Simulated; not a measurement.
# YbH2, a composed functional: a self-consistent calculation at fixed positions

Program: an electronic-structure code (development build), plane waves with its own PAW datasets. The cell is a known structure type with other elements put in, at an estimated volume. It was generated, and needn't be a real material.

## Input

Lengths are in Å, energies in eV and positions fractional. Keys for the starting density, mixing and convergence are left out.

```yaml
crystal:
  lattice:
    - [1.549724, 2.6842, 0.0]
    - [-1.549724, 2.6842, 0.0]
    - [0.0, 0.0, 3.80121]
  atoms:
    - { symbol: Yb, position: [0.0, 0.0, 0.0], spin: 1.0 }
    - { symbol: H, position: [0.3333, 0.3334, 0.5] }
    - { symbol: H, position: [0.6666, 0.6667, 0.5] }
kpoints:
  mp_grid: { grid: [4, 4, 3], shift: [0, 0, 0] }
magnetization:
  spin_polarized: true
scf:
  occupations: { method: fermi_dirac, width: 0.1368 }
hamiltonian:
  pseudopotentials: { kind: paw }
  xc:
    exchange: pbe
    correlation: pbe
    exx: { coeff: 0.192, omega: 0.336 }
basis:
  ecutwfc: 420
```

## Result

The hybrid ran on the mesh above. Its free energy and density were then corrected to a 7×7×5 mesh, by adding the change that a PBE run showed between the two meshes.

- Free energy: -13825.0290 eV per cell, -4608.3430 eV per atom (its zero depends on the PAW datasets)
- Valence electrons: 26
- k-points at the start of the run: 14
- Spin: collinear, with every site's spin moment under 0.01 μB

Electrons near each atom are the smooth valence density's integral over a sphere (radii in Å: Yb 1.40, H 0.66). The spheres may overlap, only waves up to 11 Å⁻¹ are summed, and the values aren't ionic charges.

| Atom | Electrons |
|---|---|
| Yb 1 | 22.26 |
| H 2 | 0.57 |
| H 3 | 0.57 |

Long-wave Fourier components of the smooth valence density, as its integral over the cell times exp(-iG·r), in electrons:

| h k l | d, Å | Re | Im |
|---|---|---|---|
| 0 0 1 | 3.801 | 17.1 | 0.00 |
| 0 1 0 | 2.684 | 14.7 | 0.00 |
| 1 0 0 | 2.684 | 14.7 | 0.00 |
| 1 1 0 | 2.684 | 14.7 | 0.00 |
| 0 1 1 | 2.193 | 13.6 | 0.00 |
| 0 1 -1 | 2.193 | 13.6 | 0.00 |
| 1 0 1 | 2.193 | 13.6 | 0.00 |
| 1 0 -1 | 2.193 | 13.6 | 0.00 |
| 1 1 1 | 2.193 | 13.6 | 0.00 |
| 1 1 -1 | 2.193 | 13.6 | 0.00 |
| 0 0 2 | 1.901 | 12.1 | 0.00 |
| 0 1 2 | 1.551 | 8.26 | 0.00 |
| 0 1 -2 | 1.551 | 8.26 | 0.00 |
| 1 0 2 | 1.551 | 8.26 | 0.00 |

This state isn't known to be the ground state.
